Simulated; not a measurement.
# Cl8SbI3, r2SCAN: a self-consistent calculation at fixed positions

Program: an electronic-structure code (development build), plane waves with its own PAW datasets. The cell matches entry 7222890 of the Crystallography Open Database, at 0.994 times its volume per atom.

## Input

Lengths are in Å, energies in eV and positions fractional. Keys for the starting density, mixing and convergence are left out.

```yaml
crystal:
  lattice:
    - [7.012219, 0.0, 0.0]
    - [1.030149, 6.95934, 0.0]
    - [0.961783, 0.079213, 7.645085]
  atoms:
    - { symbol: Cl, position: [0.50023, 0.24321, 0.91687] }
    - { symbol: Cl, position: [0.49977, 0.75679, 0.08313] }
    - { symbol: Cl, position: [0.83411, 0.22296, 0.49312] }
    - { symbol: Cl, position: [0.16589, 0.77704, 0.50688] }
    - { symbol: Cl, position: [0.71984, 0.70372, 0.43366] }
    - { symbol: Cl, position: [0.28016, 0.29628, 0.56634] }
    - { symbol: Sb, position: [0.0, 0.5, 0.5] }
    - { symbol: I, position: [0.0, 0.0, 0.0] }
    - { symbol: I, position: [0.65577, 0.2333, 0.16952] }
    - { symbol: I, position: [0.34423, 0.7667, 0.83048] }
    - { symbol: Cl, position: [0.10925, 0.46646, 0.20112] }
    - { symbol: Cl, position: [0.89075, 0.53354, 0.79888] }
kpoints:
  mp_grid: { grid: [3, 3, 3], shift: [0.0, 0.5, 0.5] }
magnetization:
  spin_polarized: false
scf:
  occupations: { method: fermi_dirac }
  lower_state_search: "off"
hamiltonian:
  pseudopotentials: { kind: paw }
  xc: r2scan
basis:
  ecutwfc: 500
```

## Result

- Free energy: -37757.7057 eV per cell, -3146.4755 eV per atom (its zero depends on the PAW datasets)
- Energy extrapolated to zero smearing: -37757.7055 eV per cell
- Valence electrons: 122
- k-points at the start of the run: 14
- Spin: not polarised

Electrons near each atom are the smooth valence density's integral over a sphere (radii in Å: Cl 1.28, Sb 1.40, I 1.40). The spheres may overlap, only waves up to 11 Å⁻¹ are summed, and the values aren't ionic charges.

| Atom | Electrons |
|---|---|
| Cl 1 | 6.17 |
| Cl 2 | 6.17 |
| Cl 3 | 6.21 |
| Cl 4 | 6.21 |
| Cl 5 | 6.23 |
| Cl 6 | 6.23 |
| Sb 7 | 13.23 |
| I 8 | 14.98 |
| I 9 | 14.96 |
| I 10 | 14.96 |
| Cl 11 | 6.24 |
| Cl 12 | 6.24 |

Long-wave Fourier components of the smooth valence density, as the integral over the cell of the density times exp(-iG·r), in electrons:

| h k l | d, Å | Re | Im |
|---|---|---|---|
| 0 0 1 | 7.645 | 7.56 | 0.00 |
| 0 1 0 | 6.959 | -7.77 | 0.00 |
| 1 0 0 | 6.885 | 12.6 | 0.00 |
| 1 0 1 | 5.458 | 1.91 | 0.00 |
| 1 1 0 | 5.290 | 13.3 | 0.00 |
| 0 1 1 | 5.173 | 8.59 | 0.00 |
| 0 1 -1 | 5.120 | 41.9 | 0.00 |
| 1 0 -1 | 4.831 | -32.9 | 0.00 |
| 1 -1 0 | 4.576 | -25.5 | 0.00 |
| 1 1 1 | 4.573 | 41.6 | 0.00 |
| 1 1 -1 | 4.157 | 16.9 | 0.00 |
| 1 -1 1 | 4.061 | 10.3 | 0.00 |
| 0 0 2 | 3.822 | 21.7 | 0.00 |
| 1 -1 -1 | 3.804 | 7.28 | 0.00 |

This state isn't known to be the ground state.
